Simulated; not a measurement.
# Ca2B4Ir4, r2SCAN: a self-consistent calculation at fixed positions

Program: an electronic-structure code (development build), plane waves with its own PAW datasets. The cell is a known structure type with other elements put in, at an estimated volume. It was generated, and needn't be a real material.

## Input

Lengths are in Å, energies in eV and positions fractional. Keys for the starting density, mixing and convergence are left out.

```yaml
crystal:
  lattice:
    - [0.0, 4.695626, 2.963733]
    - [0.0, -4.695626, 2.963733]
    - [5.389807, 0.0, -2.963733]
  atoms:
    - { symbol: Ca, position: [0.0, 0.0, 0.0] }
    - { symbol: Ca, position: [0.75, 0.25, 0.5] }
    - { symbol: B, position: [0.3245, 0.6755, 0.0] }
    - { symbol: B, position: [0.6755, 0.3245, 0.0] }
    - { symbol: B, position: [0.4255, 0.5745, 0.5] }
    - { symbol: B, position: [0.0745, 0.9255, 0.5] }
    - { symbol: Ir, position: [0.3707, 0.3707, 0.7414] }
    - { symbol: Ir, position: [0.6293, 0.6293, 0.2586] }
    - { symbol: Ir, position: [0.3793, 0.8793, 0.7586] }
    - { symbol: Ir, position: [0.1207, 0.6207, 0.2414] }
kpoints:
  mp_grid: { grid: [4, 4, 4], shift: [0.0, 0.0, 0.5] }
magnetization:
  spin_polarized: false
scf:
  occupations: { method: gaussian, width: 0.0293 }
  lower_state_search: "off"
hamiltonian:
  pseudopotentials: { kind: paw }
  xc: r2scan
basis:
  ecutwfc: 500
```

## Result

- Free energy: -52072.2225 eV per cell, -5207.2223 eV per atom (its zero depends on the PAW datasets)
- Energy extrapolated to zero smearing: -52072.2220 eV per cell
- Valence electrons: 100
- k-points at the start of the run: 15
- Spin: not polarised

Electrons near each atom are the smooth valence density's integral over a sphere (radii in Å: Ca 1.40, B 1.15, Ir 1.40). The spheres may overlap, only waves up to 11 Å⁻¹ are summed, and the values aren't ionic charges.

| Atom | Electrons |
|---|---|
| Ca 1 | 8.43 |
| Ca 2 | 8.43 |
| B 3 | 3.14 |
| B 4 | 3.14 |
| B 5 | 3.14 |
| B 6 | 3.14 |
| Ir 7 | 16.43 |
| Ir 8 | 16.43 |
| Ir 9 | 16.43 |
| Ir 10 | 16.43 |

Long-wave Fourier components of the smooth valence density, as its integral over the cell times exp(-iG·r), in electrons:

| h k l | d, Å | Re | Im |
|---|---|---|---|
| 0 1 0 | 4.545 | -12.9 | 12.9 |
| 0 1 -1 | 4.545 | -12.9 | -12.9 |
| 1 0 0 | 4.545 | -12.9 | -12.9 |
| 1 0 -1 | 4.545 | -12.9 | 12.9 |
| 1 -1 1 | 3.541 | 5.92 | 0.00 |
| 1 -1 -1 | 3.541 | 5.92 | 0.00 |
| 0 1 1 | 2.920 | 19.1 | 19.1 |
| 0 1 -2 | 2.920 | 19.1 | -19.1 |
| 1 0 1 | 2.920 | 19.1 | -19.1 |
| 1 0 -2 | 2.920 | 19.1 | 19.1 |
| 0 0 2 | 2.695 | -20.4 | 0.00 |
| 1 -2 0 | 2.681 | -4.95 | 4.95 |
| 1 -2 1 | 2.681 | -4.95 | -4.95 |
| 2 -1 0 | 2.681 | -4.95 | 4.95 |

This state isn't known to be the ground state.
